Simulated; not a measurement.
# Ce2Si2Os2, a composed functional: a self-consistent calculation at fixed positions

Program: an electronic-structure code (development build), plane waves with its own PAW datasets. The cell is strained, with displaced atoms. It was generated, and needn't be a real material.

## Input

Lengths are in Å, energies in eV and positions fractional. Keys for the starting density, mixing and convergence are left out.

```yaml
crystal:
  lattice:
    - [4.102338, -0.010069, 0.043257]
    - [-0.010069, 4.166866, 0.122132]
    - [0.072213, 0.203886, 7.12397]
  atoms:
    - { symbol: Ce, position: [0.260782, 0.255992, 0.685259] }
    - { symbol: Ce, position: [0.749836, 0.753253, 0.322026] }
    - { symbol: Si, position: [0.238728, 0.246611, 0.176873] }
    - { symbol: Si, position: [0.752269, 0.749367, 0.819643] }
    - { symbol: Os, position: [0.748036, 0.26514, 0.995152] }
    - { symbol: Os, position: [0.249939, 0.752918, 0.001237] }
kpoints:
  mp_grid: { grid: [3, 3, 2], shift: [0, 0, 0] }
magnetization:
  spin_polarized: false
scf:
  occupations: { method: gaussian, width: 0.0431 }
hamiltonian:
  pseudopotentials: { kind: paw }
  xc: { exchange: pbesol, correlation: pbesol, exx: { coeff: 0.37 } }
basis:
  ecutwfc: 420
```

## Result

The hybrid ran on the mesh above. Its free energy and density were then corrected to a 5×4×3 mesh, by adding the change that a PBEsol run showed between the two meshes.

- Free energy: -36919.6363 eV per cell, -6153.2727 eV per atom (its zero depends on the PAW datasets)
- Valence electrons: 64
- k-points at the start of the run: 10
- Spin: not polarised

Electrons near each atom are the smooth valence density's integral over a sphere (radii in Å: Ce 1.40, Si 1.40, Os 1.40). The spheres may overlap, only waves up to 11 Å⁻¹ are summed, and the values aren't ionic charges.

| Atom | Electrons |
|---|---|
| Ce 1 | 9.24 |
| Ce 2 | 9.20 |
| Si 3 | 3.93 |
| Si 4 | 3.97 |
| Os 5 | 15.21 |
| Os 6 | 15.19 |

Long-wave Fourier components of the smooth valence density, as its integral over the cell times exp(-iG·r), in electrons:

| h k l | d, Å | Re | Im |
|---|---|---|---|
| 0 0 1 | 7.114 | 23.6 | 0.55 |
| 0 1 0 | 4.162 | -0.96 | 0.05 |
| 1 0 0 | 4.102 | -0.41 | 0.01 |
| 0 1 1 | 3.686 | 7.39 | -0.63 |
| 1 0 1 | 3.586 | 7.22 | -0.73 |
| 0 0 2 | 3.557 | 11.2 | 0.79 |
| 1 0 -1 | 3.522 | -6.94 | 0.18 |
| 0 1 -1 | 3.505 | -8.63 | 0.17 |
| 1 -1 0 | 2.930 | -7.42 | -1.15 |
| 1 1 0 | 2.913 | 7.45 | -0.49 |
| 0 1 2 | 2.785 | -6.76 | 0.37 |
| 1 1 1 | 2.750 | 18.5 | -0.93 |
| 1 -1 -1 | 2.734 | -19.0 | -0.93 |
| 1 0 2 | 2.715 | -6.96 | 0.32 |

This state isn't known to be the ground state.
